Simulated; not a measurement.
# Ba2Zn2S2O2, PBE with spin-orbit coupling: a self-consistent calculation at fixed positions

Program: an electronic-structure code (development build), plane waves with its own PAW datasets. The cell matches entry 4310117 of the Crystallography Open Database, at 1.043 times its volume per atom.

## Input

Lengths are in Å, energies in eV and positions fractional. Keys for the starting density, mixing and convergence are left out.

```yaml
crystal:
  lattice:
    - [2.00887736, 6.51765833, 0.0]
    - [2.00887736, -6.51765833, 0.0]
    - [0.0, 0.0, -6.2037443]
  atoms:
    - { symbol: Ba, position: [0.39205, 0.60795, 0.75] }
    - { symbol: Ba, position: [0.60795, 0.39205, 0.25] }
    - { symbol: Zn, position: [0.09778, 0.90222, 0.75] }
    - { symbol: Zn, position: [0.90222, 0.09778, 0.25] }
    - { symbol: S, position: [0.69394, 0.30606, 0.75] }
    - { symbol: S, position: [0.30606, 0.69394, 0.25] }
    - { symbol: O, position: [0.0, 0.0, 0.0] }
    - { symbol: O, position: [0.0, 0.0, 0.5] }
kpoints:
  mp_grid: { grid: [5, 5, 3], shift: [0.5, 0.5, 0.0] }
magnetization:
  noncollinear: true
  spin_orbit: true
scf:
  occupations: { method: cold, width: 0.0102 }
hamiltonian:
  pseudopotentials: { kind: paw_fr }
  xc: pbe
basis:
  ecutwfc: 420
```

## Result

- Free energy: -21495.2543 eV per cell, -2686.9068 eV per atom (its zero depends on the PAW datasets)
- Energy extrapolated to zero smearing: -21495.2543 eV per cell
- Valence electrons: 68
- k-points at the start of the run: 18
- Spin: spinor wavefunctions, with every site's spin moment under 0.01 μB

Electrons near each atom are the smooth valence density's integral over a sphere (radii in Å: Ba 1.40, Zn 1.40, S 1.32, O 0.95). The spheres may overlap, only waves up to 11 Å⁻¹ are summed, and the values aren't ionic charges.

| Atom | Electrons |
|---|---|
| Ba 1 | 7.37 |
| Ba 2 | 7.37 |
| Zn 3 | 11.53 |
| Zn 4 | 11.53 |
| S 5 | 5.38 |
| S 6 | 5.38 |
| O 7 | 5.62 |
| O 8 | 5.62 |

Long-wave Fourier components of the smooth valence density, as its integral over the cell times exp(-iG·r), in electrons:

| h k l | d, Å | Re | Im |
|---|---|---|---|
| 1 -1 0 | 6.518 | 14.2 | 0.00 |
| 1 -1 1 | 4.494 | 12.8 | 0.00 |
| 1 -1 -1 | 4.494 | -12.8 | 0.00 |
| 0 1 0 | 3.840 | 15.3 | 0.00 |
| 1 0 0 | 3.840 | 15.3 | 0.00 |
| 0 1 1 | 3.265 | -9.28 | 0.00 |
| 0 1 -1 | 3.265 | 9.28 | 0.00 |
| 1 0 1 | 3.265 | 9.28 | 0.00 |
| 1 0 -1 | 3.265 | -9.28 | 0.00 |
| 2 -2 0 | 3.259 | -10.2 | 0.00 |
| 0 0 2 | 3.102 | -20.6 | 0.00 |
| 1 -2 0 | 2.950 | 12.1 | 0.00 |
| 2 -1 0 | 2.950 | 12.1 | 0.00 |
| 2 -2 1 | 2.885 | 2.74 | 0.00 |

This state isn't known to be the ground state.
